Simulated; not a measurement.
# ScAs, a composed functional: a self-consistent calculation at fixed positions

Program: an electronic-structure code (development build), plane waves with its own PAW datasets. The cell matches entry 9008711 of the Crystallography Open Database, at 0.990 times its volume per atom.

## Input

Lengths are in Å, energies in eV and positions fractional. Keys for the starting density, mixing and convergence are left out.

```yaml
crystal:
  lattice:
    - [0.0, 2.73409489, 2.73409489]
    - [2.73409489, 0.0, 2.73409489]
    - [2.73409489, 2.73409489, 0.0]
  atoms:
    - { symbol: Sc, position: [0.0, 0.0, 0.0] }
    - { symbol: As, position: [0.5, 0.5, 0.5] }
kpoints:
  mp_grid: { grid: [6, 6, 6], shift: [0.0, 0.0, 0.0] }
magnetization:
  spin_polarized: false
scf:
  occupations: { method: fermi_dirac, width: 0.015 }
  lower_state_search: "off"
hamiltonian:
  pseudopotentials: { kind: paw }
  xc: { exchange: { pbe: 0.15, rpw86: 0.85 }, correlation: lda }
basis:
  ecutwfc: 420
```

## Result

- Free energy: -7098.1555 eV per cell, -3549.0777 eV per atom (its zero depends on the PAW datasets)
- Energy extrapolated to zero smearing: -7098.1555 eV per cell
- Valence electrons: 26
- k-points at the start of the run: 16
- Spin: not polarised

Electrons near each atom are the smooth valence density's integral over a sphere (radii in Å: Sc 1.40, As 1.40). The spheres may overlap, only waves up to 11 Å⁻¹ are summed, and the values aren't ionic charges.

| Atom | Electrons |
|---|---|
| Sc 1 | 9.58 |
| As 2 | 14.40 |

Long-wave Fourier components of the smooth valence density, as its integral over the cell times exp(-iG·r), in electrons:

| h k l | d, Å | Re | Im |
|---|---|---|---|
| 0 0 1 | 3.157 | -3.93 | 0.00 |
| 0 1 0 | 3.157 | -3.93 | 0.00 |
| 1 0 0 | 3.157 | -3.93 | 0.00 |
| 1 1 1 | 3.157 | -3.93 | 0.00 |
| 0 1 1 | 2.734 | 15.4 | 0.00 |
| 1 0 1 | 2.734 | 15.4 | 0.00 |
| 1 1 0 | 2.734 | 15.4 | 0.00 |
| 1 2 1 | 1.933 | 10.8 | 0.00 |
| 2 1 1 | 1.933 | 10.8 | 0.00 |
| 0 1 -1 | 1.933 | 10.8 | 0.00 |
| 1 0 -1 | 1.933 | 10.8 | 0.00 |
| 1 1 2 | 1.933 | 10.8 | 0.00 |
| 1 -1 0 | 1.933 | 10.8 | 0.00 |
| 1 1 -1 | 1.649 | -2.69 | 0.00 |

This state isn't known to be the ground state.
